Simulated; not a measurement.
# Mg8Ni8Ge8, r2SCAN: a self-consistent calculation at fixed positions

Program: an electronic-structure code (development build), plane waves with its own PAW datasets. The cell is a slab in vacuum. It was generated, and needn't be a real material.

## Input

Lengths are in Å, energies in eV and positions fractional. Keys for the starting density, mixing and convergence are left out.

```yaml
crystal:
  lattice:
    - [7.69741, 0.0, 0.0]
    - [-0.064774, -7.081612, 0.0]
    - [0.0, 0.0, 23.60737691]
  atoms:
    - { symbol: Mg, position: [0.747042, 0.681021, 0.49209834] }
    - { symbol: Mg, position: [0.520096, 0.595457, 0.63573268] }
    - { symbol: Mg, position: [0.239547, 0.204595, 0.49043387] }
    - { symbol: Mg, position: [0.027901, 0.139114, 0.63994306] }
    - { symbol: Mg, position: [0.376865, 0.818102, 0.42059009] }
    - { symbol: Mg, position: [0.159077, 0.740026, 0.56669654] }
    - { symbol: Mg, position: [0.885384, 0.292811, 0.4265268] }
    - { symbol: Mg, position: [0.661569, 0.2816, 0.56384205] }
    - { symbol: Ni, position: [0.302854, 0.449644, 0.40008646] }
    - { symbol: Ni, position: [0.025533, 0.424079, 0.56400161] }
    - { symbol: Ni, position: [0.059397, 0.896057, 0.43777251] }
    - { symbol: Ni, position: [0.739392, 0.913356, 0.60372678] }
    - { symbol: Ni, position: [0.631595, 0.041101, 0.46815612] }
    - { symbol: Ni, position: [0.383107, 0.025317, 0.62568119] }
    - { symbol: Ni, position: [0.607564, 0.538644, 0.36005695] }
    - { symbol: Ni, position: [0.391588, 0.541197, 0.52006396] }
    - { symbol: Ge, position: [0.182347, 0.080302, 0.37063139] }
    - { symbol: Ge, position: [0.909638, 0.077089, 0.51329854] }
    - { symbol: Ge, position: [0.120894, 0.603162, 0.4583387] }
    - { symbol: Ge, position: [0.860675, 0.538677, 0.61201468] }
    - { symbol: Ge, position: [0.526492, 0.391102, 0.44803065] }
    - { symbol: Ge, position: [0.285463, 0.317773, 0.59545785] }
    - { symbol: Ge, position: [0.746844, 0.856968, 0.39448083] }
    - { symbol: Ge, position: [0.446305, 0.840535, 0.54421284] }
kpoints:
  mp_grid: { grid: [3, 3, 1], shift: [0.0, 0.0, 0.0] }
magnetization:
  spin_polarized: false
scf:
  occupations: { method: gaussian, width: 0.019 }
  lower_state_search: "off"
hamiltonian:
  pseudopotentials: { kind: paw }
  xc: r2scan
efield:
  axis: 3
  dipole_correction: true
basis:
  ecutwfc: 500
```

## Result

- Free energy: -96589.0160 eV per cell, -4024.5423 eV per atom (its zero depends on the PAW datasets)
- Energy extrapolated to zero smearing: -96589.0152 eV per cell
- Valence electrons: 336
- k-points at the start of the run: 5
- Spin: not polarised

Electrons near each atom are the smooth valence density's integral over a sphere (radii in Å: Mg 1.40, Ni 1.38, Ge 1.40). The spheres may overlap, only waves up to 11 Å⁻¹ are summed, and the values aren't ionic charges.

| Atom | Electrons |
|---|---|
| Mg 1 | 8.90 |
| Mg 2 | 8.79 |
| Mg 3 | 8.99 |
| Mg 4 | 8.82 |
| Mg 5 | 9.03 |
| Mg 6 | 9.09 |
| Mg 7 | 8.82 |
| Mg 8 | 8.93 |
| Ni 9 | 17.81 |
| Ni 10 | 18.31 |
| Ni 11 | 17.92 |
| Ni 12 | 17.23 |
| Ni 13 | 17.67 |
| Ni 14 | 17.40 |
| Ni 15 | 17.27 |
| Ni 16 | 18.00 |
| Ge 17 | 12.78 |
| Ge 18 | 13.03 |
| Ge 19 | 13.26 |
| Ge 20 | 13.58 |
| Ge 21 | 13.36 |
| Ge 22 | 13.20 |
| Ge 23 | 12.84 |
| Ge 24 | 13.19 |

Long-wave Fourier components of the smooth valence density, as the integral over the cell of the density times exp(-iG·r), in electrons:

| h k l | d, Å | Re | Im |
|---|---|---|---|
| 0 0 1 | 23.607 | -286 | 5.98 |
| 0 0 2 | 11.804 | 162 | -7.38 |
| 0 0 3 | 7.869 | -28.0 | 2.34 |
| 1 0 0 | 7.697 | -18.2 | -13.5 |
| 1 0 1 | 7.318 | 10.9 | 16.8 |
| 1 0 -1 | 7.318 | 14.9 | 7.74 |
| 0 1 0 | 7.082 | -7.19 | 4.59 |
| 0 1 1 | 6.783 | 13.1 | 3.74 |
| 0 1 -1 | 6.783 | -0.15 | -12.6 |
| 1 0 2 | 6.447 | 3.09 | -14.4 |
| 1 0 -2 | 6.447 | -5.37 | -3.20 |
| 0 1 2 | 6.073 | -14.6 | -3.47 |
| 0 1 -2 | 6.073 | 5.34 | 11.1 |
| 0 0 4 | 5.902 | -58.7 | 7.31 |

This state isn't known to be the ground state. Spin polarisation was switched off, and a magnetic state may lie much lower.
